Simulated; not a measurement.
# HgCl2, a composed functional: a self-consistent calculation at fixed positions

Program: an electronic-structure code (development build), plane waves with its own PAW datasets. The cell is a known structure type with other elements put in, at an estimated volume, with no exact symmetry. It was generated, and needn't be a real material.

## Input

Lengths are in Å, energies in eV and positions fractional. Keys for the starting density, mixing and convergence are left out.

```yaml
crystal:
  lattice:
    - [3.86628781, -0.09923122, 0.07085834]
    - [-2.01908021, 3.465831, -0.08900939]
    - [0.17014585, -2.37601128, 6.40049534]
  atoms:
    - { symbol: Hg, position: [0.931352, 0.962026, 0.009412] }
    - { symbol: Cl, position: [0.199515, 0.435891, 0.690405] }
    - { symbol: Cl, position: [0.660761, 0.473588, 0.274339] }
kpoints:
  mp_grid: { grid: [6, 6, 3], shift: [0.5, 0.0, 0.0] }
magnetization:
  spin_polarized: false
scf:
  occupations: { method: fermi_dirac }
  lower_state_search: "off"
hamiltonian:
  pseudopotentials: { kind: paw }
  xc: { exchange: r2scan, correlation: pbe }
basis:
  ecutwfc: 500
```

## Result

- Free energy: -15994.8159 eV per cell, -5331.6053 eV per atom (its zero depends on the PAW datasets)
- Energy extrapolated to zero smearing: -15994.8159 eV per cell
- Valence electrons: 34
- k-points at the start of the run: 54
- Spin: not polarised

Electrons near each atom are the smooth valence density's integral over a sphere (radii in Å: Hg 1.40, Cl 1.28). The spheres may overlap, only waves up to 11 Å⁻¹ are summed, and the values aren't ionic charges.

| Atom | Electrons |
|---|---|
| Hg 1 | 18.22 |
| Cl 2 | 6.09 |
| Cl 3 | 6.12 |

Long-wave Fourier components of the smooth valence density, as the integral over the cell of the density times exp(-iG·r), in electrons:

| h k l | d, Å | Re | Im |
|---|---|---|---|
| 0 0 1 | 6.359 | 14.4 | -1.32 |
| 0 1 -1 | 3.376 | 14.1 | 4.19 |
| 1 -1 0 | 3.353 | 15.1 | 2.89 |
| 1 -1 1 | 3.280 | 5.66 | -0.29 |
| 1 0 0 | 3.251 | 11.2 | 5.11 |
| 0 1 0 | 3.183 | 5.50 | 0.98 |
| 0 0 2 | 3.180 | 6.49 | -3.04 |
| 1 0 -1 | 3.096 | 4.89 | 3.86 |
| 0 1 -2 | 2.815 | 16.9 | 4.51 |
| 1 -1 -1 | 2.728 | 16.4 | 3.11 |
| 1 0 1 | 2.728 | 15.8 | 7.29 |
| 1 -1 2 | 2.613 | 12.4 | 1.35 |
| 0 1 1 | 2.506 | 12.1 | 2.57 |
| 1 0 -2 | 2.473 | 11.7 | 6.06 |

This state isn't known to be the ground state.
